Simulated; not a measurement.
# Y2Pr2Cs2Se6, r2SCAN: a self-consistent calculation at fixed positions

Program: an electronic-structure code (development build), plane waves with its own PAW datasets. The cell is disordered. It was generated, and needn't be a real material.

## Input

Lengths are in Å, energies in eV and positions fractional. Keys for the starting density, mixing and convergence are left out.

```yaml
crystal:
  lattice:
    - [7.00357, 0.471987, 1.051342]
    - [0.790647, 7.570195, -1.259642]
    - [-0.256756, 0.342193, 7.715999]
  atoms:
    - { symbol: "Y", position: [0.815809, 0.469358, 0.674541] }
    - { symbol: "Y", position: [0.602681, 0.129174, 0.811541] }
    - { symbol: Pr, position: [0.157607, 0.540084, 0.962897] }
    - { symbol: Pr, position: [0.85934, 0.833719, 0.447483] }
    - { symbol: Cs, position: [0.125082, 0.003327, 0.821515] }
    - { symbol: Cs, position: [0.634309, 0.50409, 0.161169] }
    - { symbol: Se, position: [0.772829, 0.071521, 0.162912] }
    - { symbol: Se, position: [0.46652, 0.928172, 0.122992] }
    - { symbol: Se, position: [0.060029, 0.412221, 0.31979] }
    - { symbol: Se, position: [0.115609, 0.069138, 0.261025] }
    - { symbol: Se, position: [0.304312, 0.822045, 0.405708] }
    - { symbol: Se, position: [0.2483, 0.546372, 0.560155] }
kpoints:
  mp_grid: { grid: [3, 3, 3], shift: [0.5, 0.5, 0.0] }
magnetization:
  spin_polarized: false
scf:
  occupations: { method: gaussian, width: 0.125 }
  lower_state_search: standard
hamiltonian:
  pseudopotentials: { kind: paw }
  xc: r2scan
basis:
  ecutwfc: 500
```

## Result

- Free energy: -65855.2880 eV per cell, -5487.9407 eV per atom (its zero depends on the PAW datasets)
- Energy extrapolated to zero smearing: -65855.1230 eV per cell
- Valence electrons: 162
- k-points at the start of the run: 14
- Spin: not polarised

Electrons near each atom are the smooth valence density's integral over a sphere (radii in Å: Y 1.40, Pr 1.40, Cs 1.40, Se 1.40). The spheres may overlap, only waves up to 11 Å⁻¹ are summed, and the values aren't ionic charges.

| Atom | Electrons |
|---|---|
| Y 1 | 8.76 |
| Y 2 | 8.75 |
| Pr 3 | 10.36 |
| Pr 4 | 10.39 |
| Cs 5 | 6.72 |
| Cs 6 | 6.72 |
| Se 7 | 15.04 |
| Se 8 | 15.03 |
| Se 9 | 15.08 |
| Se 10 | 15.06 |
| Se 11 | 15.05 |
| Se 12 | 14.97 |

Long-wave Fourier components of the smooth valence density, as its integral over the cell times exp(-iG·r), in electrons:

| h k l | d, Å | Re | Im |
|---|---|---|---|
| 0 0 1 | 7.596 | -8.58 | -38.0 |
| 0 1 0 | 7.559 | 12.0 | 7.27 |
| 1 0 0 | 6.958 | 17.0 | -18.8 |
| 0 1 -1 | 5.785 | 17.5 | 8.11 |
| 1 1 0 | 5.581 | 1.41 | 0.40 |
| 1 0 1 | 5.525 | -22.1 | 8.05 |
| 0 1 1 | 5.013 | 19.9 | -40.7 |
| 1 0 -1 | 4.811 | -9.88 | 24.6 |
| 1 -1 0 | 4.756 | -31.9 | 23.8 |
| 1 1 1 | 4.510 | -25.9 | 2.41 |
| 1 1 -1 | 4.485 | 14.4 | -2.10 |
| 1 -1 1 | 4.413 | 12.5 | -1.80 |
| 0 0 2 | 3.798 | -12.8 | -2.49 |
| 0 2 0 | 3.780 | 48.8 | 3.16 |

This state isn't known to be the ground state.
